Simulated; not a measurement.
# CeO3Ti, PBE +U: a self-consistent calculation at fixed positions

Program: an electronic-structure code (development build), plane waves with its own PAW datasets. The cell is a known structure type with other elements put in, at an estimated volume. It was generated, and needn't be a real material.

## Input

Lengths are in Å, energies in eV and positions fractional. Keys for the starting density, mixing and convergence are left out.

```yaml
crystal:
  lattice:
    - [3.90860532, 0.0, 0.0]
    - [0.0, 3.90860532, 0.0]
    - [0.0, 0.0, 3.90860532]
  atoms:
    - { symbol: Ce, position: [0.0, 0.0, 0.0] }
    - { symbol: O, position: [0.5, 0.5, 0.0] }
    - { symbol: O, position: [0.0, 0.5, 0.5] }
    - { symbol: O, position: [0.5, 0.0, 0.5] }
    - { symbol: Ti, position: [0.5, 0.5, 0.5] }
kpoints:
  mp_grid: { grid: [5, 5, 5], shift: [0.0, 0.0, 0.0] }
magnetization:
  spin_polarized: true
scf:
  occupations: { method: cold, width: 0.029 }
hamiltonian:
  pseudopotentials: { kind: paw }
  xc: pbe
  hubbard:
    projectors: all-electron-ortho-atomic
    sites:
      - { species: Ce, l: f, u_eff: 4.53 }
      - { species: Ti, l: d, u_eff: 2.81 }
basis:
  ecutwfc: 420
```

## Result

- Free energy: -10782.2952 eV per cell, -2156.4590 eV per atom (its zero depends on the PAW datasets)
- Energy extrapolated to zero smearing: -10782.2951 eV per cell
- Valence electrons: 42
- k-points at the start of the run: 63 (the crystal's symmetry wasn't imposed)
- Spin: collinear
- Total spin moment of the cell: about 1.9 μB

Electrons near each atom are the smooth valence density's integral over a sphere (radii in Å: Ce 1.40, O 0.95, Ti 1.40). The spheres may overlap, only waves up to 11 Å⁻¹ are summed, and the values aren't ionic charges. The spin moments are the program's own, from other spheres that don't overlap.

| Atom | Electrons | Spin moment, μB |
|---|---|---|
| Ce 1 | 9.22 | 1.09 |
| O 2 | 5.76 | -0.03 |
| O 3 | 5.76 | -0.03 |
| O 4 | 5.76 | -0.03 |
| Ti 5 | 12.20 | 0.49 |

Long-wave Fourier components of the smooth valence density, as the integral over the cell of the density times exp(-iG·r), in electrons:

| h k l | d, Å | Re | Im |
|---|---|---|---|
| 0 0 1 | 3.909 | -7.23 | 0.00 |
| 0 1 0 | 3.909 | -7.22 | 0.00 |
| 1 0 0 | 3.909 | -7.22 | 0.00 |
| 0 1 1 | 2.764 | 6.47 | 0.00 |
| 0 1 -1 | 2.764 | 6.46 | 0.00 |
| 1 0 1 | 2.764 | 6.46 | 0.00 |
| 1 0 -1 | 2.764 | 6.47 | 0.00 |
| 1 1 0 | 2.764 | 6.47 | 0.00 |
| 1 -1 0 | 2.764 | 6.46 | 0.00 |
| 1 1 1 | 2.257 | 7.52 | 0.00 |
| 1 1 -1 | 2.257 | 7.52 | 0.00 |
| 1 -1 1 | 2.257 | 7.55 | 0.00 |
| 1 -1 -1 | 2.257 | 7.52 | 0.00 |
| 0 0 2 | 1.954 | 14.9 | 0.00 |

This state isn't known to be the ground state. An open f shell has many self-consistent states, and a run often ends in a higher one.
